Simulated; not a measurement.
# Yb2Bi4Mg4, PBE +U: a self-consistent calculation at fixed positions

Program: an electronic-structure code (development build), plane waves with its own PAW datasets. The cell matches entry 4326720 of the Crystallography Open Database, at 1.013 times its volume per atom.

## Input

Lengths are in Å, energies in eV and positions fractional. Keys for the starting density, mixing and convergence are left out.

```yaml
crystal:
  lattice:
    - [4.74571856, 0.0, 7.67752383]
    - [-2.37285928, 4.10990997, 0.0]
    - [4.74571856, 0.0, -7.67752383]
  atoms:
    - { symbol: Yb, position: [0.0, 0.0, 0.0] }
    - { symbol: Yb, position: [0.5, 0.0, 0.5] }
    - { symbol: Bi, position: [0.453945, 0.3333, 0.212755] }
    - { symbol: Bi, position: [0.953945, 0.3333, 0.712755] }
    - { symbol: Bi, position: [0.046055, 0.6667, 0.287245] }
    - { symbol: Bi, position: [0.546055, 0.6667, 0.787245] }
    - { symbol: Mg, position: [0.14875, 0.3333, 0.51795] }
    - { symbol: Mg, position: [0.64875, 0.3333, 0.01795] }
    - { symbol: Mg, position: [0.35125, 0.6667, 0.98205] }
    - { symbol: Mg, position: [0.85125, 0.6667, 0.48205] }
kpoints:
  mp_grid: { grid: [3, 5, 3], shift: [0.5, 0.5, 0.5] }
magnetization:
  spin_polarized: false
scf:
  occupations: { method: fermi_dirac, width: 0.069 }
hamiltonian:
  pseudopotentials: { kind: paw }
  xc: pbe
  hubbard:
    projectors: all-electron-ortho-atomic
    sites: [{ species: Yb, l: f, u_eff: 5.67 }]
basis:
  ecutwfc: 420
```

## Result

- Free energy: -84876.0622 eV per cell, -8487.6062 eV per atom (its zero depends on the PAW datasets)
- Energy extrapolated to zero smearing: -84876.0619 eV per cell
- Valence electrons: 148
- k-points at the start of the run: 23
- Spin: not polarised

Electrons near each atom are the smooth valence density's integral over a sphere (radii in Å: Yb 1.40, Bi 1.40, Mg 1.40). The spheres may overlap, only waves up to 11 Å⁻¹ are summed, and the values aren't ionic charges.

| Atom | Electrons |
|---|---|
| Yb 1 | 22.05 |
| Yb 2 | 22.05 |
| Bi 3 | 13.05 |
| Bi 4 | 13.05 |
| Bi 5 | 13.05 |
| Bi 6 | 13.05 |
| Mg 7 | 8.87 |
| Mg 8 | 8.87 |
| Mg 9 | 8.87 |
| Mg 10 | 8.87 |

Eigenvalues of the Hubbard occupation matrices (for one spin):

- Yb 1 4f: 1.00 1.00 1.00 1.00 1.00 1.00 1.00
- Yb 2 4f: 1.00 1.00 1.00 1.00 1.00 1.00 1.00

Long-wave Fourier components of the smooth valence density, as its integral over the cell times exp(-iG·r), in electrons:

| h k l | d, Å | Re | Im |
|---|---|---|---|
| 1 0 -1 | 7.678 | 22.3 | 0.00 |
| 1 0 1 | 4.110 | 1.36 | 0.00 |
| 1 -1 1 | 4.110 | 1.32 | 0.00 |
| 0 1 0 | 4.110 | 1.36 | 0.00 |
| 2 0 -2 | 3.839 | -4.66 | 0.00 |
| 0 0 2 | 3.623 | 32.0 | 0.00 |
| 0 1 -2 | 3.623 | 59.3 | 0.00 |
| 2 0 0 | 3.623 | 59.3 | 0.00 |
| 2 -1 0 | 3.623 | 32.1 | 0.00 |
| 1 1 -1 | 3.623 | 32.1 | 0.00 |
| 1 -1 -1 | 3.623 | 59.3 | 0.00 |
| 1 0 -3 | 2.805 | 20.9 | 0.00 |
| 1 1 -3 | 2.805 | 73.7 | 0.00 |
| 3 0 -1 | 2.805 | 73.7 | 0.00 |

This state isn't known to be the ground state.
